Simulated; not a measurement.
# In2Co3S2, PBE +U: a self-consistent calculation at fixed positions

Program: an electronic-structure code (development build), plane waves with its own PAW datasets. The cell is disordered. It was generated, and needn't be a real material.

## Input

Lengths are in Å, energies in eV and positions fractional. Keys for the starting density, mixing and convergence are left out.

```yaml
crystal:
  lattice:
    - [5.085724, -0.117277, 0.307096]
    - [-0.593795, 5.091722, -0.470719]
    - [-0.190952, 1.003389, 4.753775]
  atoms:
    - { symbol: In, position: [0.752239, 0.833287, 0.439061] }
    - { symbol: Co, position: [0.120118, 0.179956, 0.114632] }
    - { symbol: Co, position: [0.512082, 0.317722, 0.432383] }
    - { symbol: Co, position: [0.286226, 0.866372, 0.718389] }
    - { symbol: S, position: [0.624789, 0.134825, 0.994438] }
    - { symbol: S, position: [0.281511, 0.742641, 0.232234] }
    - { symbol: In, position: [0.016727, 0.387905, 0.597615] }
kpoints:
  mp_grid: { grid: [4, 4, 4], shift: [0.5, 0.0, 0.0] }
magnetization:
  spin_polarized: false
scf:
  occupations: { method: fermi_dirac }
  lower_state_search: "off"
hamiltonian:
  pseudopotentials: { kind: paw }
  xc: pbe
  hubbard:
    projectors: all-electron-ortho-atomic
    sites: [{ species: Co, l: d, u_eff: 2.34 }]
basis:
  ecutwfc: 420
```

## Result

- Free energy: -28369.4709 eV per cell, -4052.7816 eV per atom (its zero depends on the PAW datasets)
- Energy extrapolated to zero smearing: -28369.3347 eV per cell
- Valence electrons: 89
- k-points at the start of the run: 32
- Spin: not polarised

Electrons near each atom are the smooth valence density's integral over a sphere (radii in Å: In 1.40, Co 1.39, S 1.32). The spheres may overlap, only waves up to 11 Å⁻¹ are summed, and the values aren't ionic charges.

| Atom | Electrons |
|---|---|
| In 1 | 11.51 |
| Co 2 | 16.43 |
| Co 3 | 16.45 |
| Co 4 | 16.41 |
| S 5 | 5.25 |
| S 6 | 5.34 |
| In 7 | 11.58 |

Eigenvalues of the Hubbard occupation matrices (for one spin):

- Co 2 3d: 0.64 0.78 0.84 0.86 0.91
- Co 3 3d: 0.62 0.76 0.84 0.88 0.92
- Co 4 3d: 0.69 0.76 0.82 0.86 0.91

Long-wave Fourier components of the smooth valence density, as its integral over the cell times exp(-iG·r), in electrons:

| h k l | d, Å | Re | Im |
|---|---|---|---|
| 0 1 0 | 5.056 | 10.3 | -12.9 |
| 1 0 0 | 5.041 | -1.00 | -15.9 |
| 0 0 1 | 4.825 | -18.4 | -3.40 |
| 1 -1 0 | 3.864 | 0.20 | -3.20 |
| 0 1 1 | 3.726 | -2.45 | -2.32 |
| 1 0 1 | 3.544 | 18.7 | -9.11 |
| 1 0 -1 | 3.430 | 3.23 | -11.8 |
| 1 1 0 | 3.334 | -0.73 | -9.78 |
| 0 1 -1 | 3.295 | 24.5 | -6.34 |
| 1 -1 -1 | 3.122 | -0.73 | 31.4 |
| 1 -1 1 | 2.920 | 5.48 | -15.5 |
| 1 1 1 | 2.885 | 11.4 | -10.9 |
| 1 1 -1 | 2.620 | -8.39 | -17.6 |
| 0 2 0 | 2.528 | -20.2 | 20.9 |

This state isn't known to be the ground state.
